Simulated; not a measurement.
# Tl2Si3Ga, PBE: a self-consistent calculation at fixed positions

Program: an electronic-structure code (development build), plane waves with its own PAW datasets. The cell is a crystal's, with a point defect. It was generated, and needn't be a real material.

## Input

Lengths are in Å, energies in eV and positions fractional. Keys for the starting density, mixing and convergence are left out.

```yaml
crystal:
  lattice:
    - [-0.000562, 4.007253, -0.001223]
    - [4.009686, -0.000562, -0.000545]
    - [2.005506, 2.005462, -6.939168]
  atoms:
    - { symbol: Tl, position: [0.983666, 0.009298, 0.998465] }
    - { symbol: Tl, position: [0.756432, 0.255803, 0.50247] }
    - { symbol: Si, position: [0.416257, 0.424097, 0.16442] }
    - { symbol: Si, position: [0.176154, 0.690022, 0.669869] }
    - { symbol: Si, position: [0.328815, 0.821753, 0.325862] }
    - { symbol: Ga, position: [0.580156, 0.579797, 0.834547] }
kpoints:
  mp_grid: { grid: [5, 5, 3], shift: [0.5, 0.5, 0.5] }
magnetization:
  spin_polarized: false
scf:
  occupations: { method: cold, width: 0.0317 }
  lower_state_search: "off"
hamiltonian:
  pseudopotentials: { kind: paw }
  xc: pbe
basis:
  ecutwfc: 420
```

## Result

- Free energy: -28575.4701 eV per cell, -4762.5784 eV per atom (its zero depends on the PAW datasets)
- Energy extrapolated to zero smearing: -28575.4702 eV per cell
- Valence electrons: 51
- k-points at the start of the run: 38
- Spin: not polarised

Electrons near each atom are the smooth valence density's integral over a sphere (radii in Å: Tl 1.40, Si 1.40, Ga 1.40). The spheres may overlap, only waves up to 11 Å⁻¹ are summed, and the values aren't ionic charges.

| Atom | Electrons |
|---|---|
| Tl 1 | 11.39 |
| Tl 2 | 11.36 |
| Si 3 | 3.61 |
| Si 4 | 3.52 |
| Si 5 | 3.54 |
| Ga 6 | 12.48 |

Long-wave Fourier components of the smooth valence density, as its integral over the cell times exp(-iG·r), in electrons:

| h k l | d, Å | Re | Im |
|---|---|---|---|
| 0 0 1 | 6.938 | 4.70 | 7.85 |
| 0 1 1 | 3.852 | -1.35 | 1.05 |
| 0 1 0 | 3.852 | -2.19 | -1.69 |
| 1 0 1 | 3.851 | -2.29 | -8.94 |
| 1 0 0 | 3.849 | -1.67 | 10.2 |
| 0 0 2 | 3.469 | 8.69 | 7.04 |
| 0 1 2 | 3.030 | 6.58 | -15.7 |
| 1 0 2 | 3.030 | 7.42 | 0.03 |
| 0 1 -1 | 3.029 | 6.74 | 14.4 |
| 1 0 -1 | 3.028 | 6.49 | 1.70 |
| 1 -1 0 | 2.835 | 7.85 | 1.07 |
| 1 1 1 | 2.834 | 7.98 | 1.28 |
| 1 -1 1 | 2.624 | 17.1 | 7.59 |
| 1 1 2 | 2.624 | 16.5 | 6.53 |

This state isn't known to be the ground state.
